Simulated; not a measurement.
# Zn2Pr2, LDA: a self-consistent calculation at fixed positions

Program: an electronic-structure code (development build), plane waves with its own PAW datasets. The cell is strained, with displaced atoms. It was generated, and needn't be a real material.

## Input

Lengths are in Å, energies in eV and positions fractional. Keys for the starting density, mixing and convergence are left out.

```yaml
crystal:
  lattice:
    - [7.595027, -0.032055, 0.035869]
    - [-0.016028, 3.675363, 0.005162]
    - [0.017934, 0.005162, 3.827057]
  atoms:
    - { symbol: Zn, position: [0.996549, 0.01505, 0.994687] }
    - { symbol: Zn, position: [0.500354, 0.001115, 0.971641] }
    - { symbol: Pr, position: [0.238265, 0.492899, 0.465295], spin: 2, spin_axis: [0.00469, 0.00135, 0.99999] }
    - { symbol: Pr, position: [0.763966, 0.482696, 0.519123], spin: -2, spin_axis: [0.00469, 0.00135, 0.99999] }
kpoints:
  mp_grid: { grid: [3, 5, 5], shift: [0.0, 0.0, 0.0] }
magnetization:
  noncollinear: true
  spin_orbit: false
scf:
  occupations: { method: fermi_dirac, width: 0.0164 }
hamiltonian:
  pseudopotentials: { kind: paw }
  xc: lda
basis:
  ecutwfc: 420
```

## Result

- Free energy: -19996.4449 eV per cell, -4999.1112 eV per atom (its zero depends on the PAW datasets)
- Energy extrapolated to zero smearing: -19996.4310 eV per cell
- Valence electrons: 50
- k-points at the start of the run: 38
- Spin: spinor wavefunctions
- Total spin moment of the cell: about (0.0, 0.0, -5.2) μB

Electrons near each atom are the smooth valence density's integral over a sphere (radii in Å: Zn 1.40, Pr 1.40). The spheres may overlap, only waves up to 11 Å⁻¹ are summed, and the values aren't ionic charges. The spin moments are the program's own, under a smooth weight round each atom that overlaps its neighbours', so an atom can show some of a neighbour's spin and they needn't add up to the total.

| Atom | Electrons | Spin moment (x, y, z), μB |
|---|---|---|
| Zn 1 | 11.24 | 0.00, 0.00, -0.04 |
| Zn 2 | 11.14 | 0.00, 0.00, -0.03 |
| Pr 3 | 10.43 | -0.01, 0.00, -2.07 |
| Pr 4 | 10.44 | -0.01, 0.00, -2.07 |

Long-wave Fourier components of the smooth valence density, as its integral over the cell times exp(-iG·r), in electrons:

| h k l | d, Å | Re | Im |
|---|---|---|---|
| 1 0 0 | 7.595 | 1.81 | 0.26 |
| 0 0 1 | 3.827 | 4.22 | 1.30 |
| 2 0 0 | 3.797 | 4.37 | 0.58 |
| 0 1 0 | 3.675 | 4.44 | -2.07 |
| 1 0 1 | 3.431 | -3.18 | -1.24 |
| 1 0 -1 | 3.405 | 1.30 | 1.45 |
| 1 -1 0 | 3.319 | -1.51 | 1.13 |
| 1 1 0 | 3.297 | -0.65 | -0.61 |
| 2 0 1 | 2.708 | 24.8 | 2.30 |
| 2 0 -1 | 2.683 | 25.1 | -1.94 |
| 0 1 1 | 2.655 | 24.7 | 2.01 |
| 2 -1 0 | 2.652 | 24.6 | 0.28 |
| 0 1 -1 | 2.647 | 24.5 | -2.19 |
| 2 1 0 | 2.630 | 24.6 | 0.08 |

This state isn't known to be the ground state. An open f shell has many self-consistent states, and a run often ends in a higher one.
